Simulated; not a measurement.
# Pb4O2F2Cl2, r2SCAN: a self-consistent calculation at fixed positions

Program: an electronic-structure code (development build), plane waves with its own PAW datasets. The cell matches entry 9012903 of the Crystallography Open Database, at 0.978 times its volume per atom.

## Input

Lengths are in Å, energies in eV and positions fractional. Keys for the starting density, mixing and convergence are left out.

```yaml
crystal:
  lattice:
    - [-5.680465, 0.0, 0.0]
    - [0.0, -5.68523, 0.0]
    - [0.0, 2.842615, 6.224874]
  atoms:
    - { symbol: Pb, position: [0.77954, 0.89651, 0.29302] }
    - { symbol: Pb, position: [0.22046, 0.39651, 0.29302] }
    - { symbol: Pb, position: [0.77954, 0.60349, 0.70698] }
    - { symbol: Pb, position: [0.22046, 0.10349, 0.70698] }
    - { symbol: O, position: [0.0, 0.25, 0.5] }
    - { symbol: O, position: [0.0, 0.75, 0.5] }
    - { symbol: F, position: [0.5, 0.25, 0.5] }
    - { symbol: F, position: [0.5, 0.75, 0.5] }
    - { symbol: Cl, position: [0.7773, 0.25, 0.0] }
    - { symbol: Cl, position: [0.2227, 0.75, 0.0] }
kpoints:
  mp_grid: { grid: [3, 4, 3], shift: [0.0, 0.5, 0.0] }
magnetization:
  spin_polarized: false
scf:
  occupations: { method: methfessel_paxton, width: 0.015 }
  lower_state_search: "off"
hamiltonian:
  pseudopotentials: { kind: paw }
  xc: r2scan
basis:
  ecutwfc: 500
```

## Result

- Free energy: -52613.7868 eV per cell, -5261.3787 eV per atom (its zero depends on the PAW datasets)
- Energy extrapolated to zero smearing: -52613.7868 eV per cell
- Valence electrons: 96
- k-points at the start of the run: 12
- Spin: not polarised

Electrons near each atom are the smooth valence density's integral over a sphere (radii in Å: Pb 1.40, O 0.95, F 0.96, Cl 1.28). The spheres may overlap, only waves up to 11 Å⁻¹ are summed, and the values aren't ionic charges.

| Atom | Electrons |
|---|---|
| Pb 1 | 11.87 |
| Pb 2 | 11.87 |
| Pb 3 | 11.87 |
| Pb 4 | 11.87 |
| O 5 | 5.70 |
| O 6 | 5.70 |
| F 7 | 6.72 |
| F 8 | 6.72 |
| Cl 9 | 6.20 |
| Cl 10 | 6.20 |

Long-wave Fourier components of the smooth valence density, as its integral over the cell times exp(-iG·r), in electrons:

| h k l | d, Å | Re | Im |
|---|---|---|---|
| 0 0 1 | 6.225 | -24.9 | 0.00 |
| 1 0 0 | 5.681 | 8.33 | 0.00 |
| 1 0 1 | 4.196 | 1.66 | 0.00 |
| 1 0 -1 | 4.196 | 1.66 | 0.00 |
| 1 1 0 | 3.824 | -12.7 | 0.00 |
| 1 1 -1 | 3.824 | -12.7 | 0.00 |
| 1 -1 0 | 3.824 | 12.7 | 0.00 |
| 1 -1 1 | 3.824 | 12.7 | 0.00 |
| 0 0 2 | 3.112 | 1.29 | 0.00 |
| 1 1 1 | 2.887 | 32.7 | 0.00 |
| 1 1 -2 | 2.887 | 32.7 | 0.00 |
| 1 -1 2 | 2.887 | -32.7 | 0.00 |
| 1 -1 -1 | 2.887 | -32.7 | 0.00 |
| 0 2 -1 | 2.843 | -15.3 | 0.00 |

This state isn't known to be the ground state.
